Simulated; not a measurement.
# Gd4Mo2Si4C2B, PBE: a self-consistent calculation at fixed positions

Program: an electronic-structure code (development build), plane waves with its own PAW datasets. The cell is a crystal's, with a point defect. It was generated, and needn't be a real material.

## Input

Lengths are in Å, energies in eV and positions fractional. Keys for the starting density, mixing and convergence are left out.

```yaml
crystal:
  lattice:
    - [7.175818, -0.257117, 0.101579]
    - [-0.257117, 7.151207, -0.049755]
    - [0.061025, -0.029891, 4.274323]
  atoms:
    - { symbol: Gd, position: [0.169244, 0.682403, 0.499369] }
    - { symbol: Gd, position: [0.340865, 0.185425, 0.512263] }
    - { symbol: Gd, position: [0.839737, 0.314967, 0.453842] }
    - { symbol: Gd, position: [0.682883, 0.823376, 0.504103] }
    - { symbol: Mo, position: [0.993872, 0.018461, 0.967888] }
    - { symbol: Mo, position: [0.490326, 0.513705, 0.011824] }
    - { symbol: Si, position: [0.363193, 0.857824, 0.977045] }
    - { symbol: Si, position: [0.107338, 0.372891, 0.01385] }
    - { symbol: Si, position: [0.604907, 0.136917, 0.97887] }
    - { symbol: Si, position: [0.856487, 0.638816, 0.020922] }
    - { symbol: C, position: [0.004211, 0.015685, 0.46019] }
    - { symbol: C, position: [0.503717, 0.510219, 0.539897] }
    - { symbol: B, position: [0.741684, 0.946566, 0.955895] }
kpoints:
  mp_grid: { grid: [3, 3, 4], shift: [0.0, 0.5, 0.0] }
magnetization:
  spin_polarized: false
scf:
  occupations: { method: fermi_dirac }
  lower_state_search: "off"
hamiltonian:
  pseudopotentials: { kind: paw }
  xc: pbe
basis:
  ecutwfc: 420
```

## Result

- Free energy: -50416.6238 eV per cell, -3878.2018 eV per atom (its zero depends on the PAW datasets)
- Energy extrapolated to zero smearing: -50415.1355 eV per cell
- Valence electrons: 127
- k-points at the start of the run: 19
- Spin: not polarised

Electrons near each atom are the smooth valence density's integral over a sphere (radii in Å: Gd 1.40, Mo 1.40, Si 1.40, C 1.06, B 1.15). The spheres may overlap, only waves up to 11 Å⁻¹ are summed, and the values aren't ionic charges.

| Atom | Electrons |
|---|---|
| Gd 1 | 15.93 |
| Gd 2 | 15.93 |
| Gd 3 | 15.99 |
| Gd 4 | 16.20 |
| Mo 5 | 13.09 |
| Mo 6 | 12.68 |
| Si 7 | 3.35 |
| Si 8 | 3.40 |
| Si 9 | 3.87 |
| Si 10 | 3.35 |
| C 11 | 3.68 |
| C 12 | 3.69 |
| B 13 | 3.68 |

Long-wave Fourier components of the smooth valence density, as its integral over the cell times exp(-iG·r), in electrons:

| h k l | d, Å | Re | Im |
|---|---|---|---|
| 1 0 0 | 7.160 | 0.89 | 3.08 |
| 0 1 0 | 7.137 | 2.74 | 0.16 |
| 1 -1 0 | 5.245 | 13.3 | 5.96 |
| 1 1 0 | 4.883 | 11.1 | 2.53 |
| 0 0 1 | 4.273 | -28.2 | -0.49 |
| 1 0 1 | 3.715 | 2.02 | -0.63 |
| 0 1 -1 | 3.686 | 3.44 | -3.80 |
| 0 1 1 | 3.646 | -1.75 | 4.46 |
| 1 0 -1 | 3.625 | -3.77 | 3.57 |
| 2 0 0 | 3.580 | -2.63 | 4.01 |
| 0 2 0 | 3.568 | -8.07 | -2.75 |
| 1 -1 1 | 3.362 | 18.4 | 8.37 |
| 2 -1 0 | 3.296 | -33.5 | 5.03 |
| 1 -2 0 | 3.289 | 26.0 | 0.61 |

This state isn't known to be the ground state.
